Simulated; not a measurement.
# Cr2IrB2, ωPBEh: a self-consistent calculation at fixed positions

Program: an electronic-structure code (development build), plane waves with its own PAW datasets. The cell is a known structure type with other elements put in, then strained and with its atoms displaced. It was generated, and needn't be a real material.

## Input

Lengths are in Å, energies in eV and positions fractional. Keys for the starting density, mixing and convergence are left out.

```yaml
crystal:
  lattice:
    - [2.958617, -0.023047, 0.115782]
    - [1.522664, -5.439971, 0.032857]
    - [-0.116972, -0.013444, -2.852676]
  atoms:
    - { symbol: Cr, position: [0.138823, 0.677249, 0.976253] }
    - { symbol: Cr, position: [0.913151, 0.283241, 0.965316] }
    - { symbol: Ir, position: [0.451972, 0.006496, 0.463847] }
    - { symbol: B, position: [0.374324, 0.409669, 0.510059] }
    - { symbol: B, position: [0.745047, 0.607789, 0.500246] }
kpoints:
  mp_grid: { grid: [4, 2, 4], shift: [0, 0, 0] }
magnetization:
  spin_polarized: false
scf:
  occupations: { method: fermi_dirac }
hamiltonian:
  pseudopotentials: { kind: paw }
  xc: wpbeh
basis:
  ecutwfc: 420
```

## Result

The hybrid ran on the mesh above. Its free energy and density were then corrected to a 6×4×6 mesh, by adding the change that a PBE run showed between the two meshes.

- Free energy: -18991.3784 eV per cell, -3798.2757 eV per atom (its zero depends on the PAW datasets)
- Valence electrons: 51
- k-points at the start of the run: 20
- Spin: not polarised

Electrons near each atom are the smooth valence density's integral over a sphere (radii in Å: Cr 1.40, Ir 1.40, B 1.15). The spheres may overlap, only waves up to 11 Å⁻¹ are summed, and the values aren't ionic charges.

| Atom | Electrons |
|---|---|
| Cr 1 | 14.68 |
| Cr 2 | 14.58 |
| Ir 3 | 16.44 |
| B 4 | 3.68 |
| B 5 | 3.74 |

Long-wave Fourier components of the smooth valence density, as its integral over the cell times exp(-iG·r), in electrons:

| h k l | d, Å | Re | Im |
|---|---|---|---|
| 0 1 0 | 5.428 | 2.45 | -1.35 |
| 1 1 0 | 2.860 | -3.01 | -2.44 |
| 0 0 1 | 2.846 | 6.03 | 1.32 |
| 1 0 0 | 2.836 | 3.67 | -4.68 |
| 0 2 0 | 2.714 | -3.61 | -4.25 |
| 0 1 1 | 2.531 | -11.0 | -3.19 |
| 0 1 -1 | 2.510 | -12.1 | 2.53 |
| 1 2 0 | 2.305 | -21.0 | -3.53 |
| 1 -1 0 | 2.269 | -17.7 | 0.85 |
| 1 1 -1 | 2.097 | 10.9 | -0.91 |
| 1 0 -1 | 2.094 | 16.7 | -3.39 |
| 0 2 1 | 1.974 | -15.2 | -5.06 |
| 0 2 -1 | 1.954 | -15.0 | 1.01 |
| 1 1 1 | 1.946 | 9.81 | 3.12 |

This state isn't known to be the ground state.
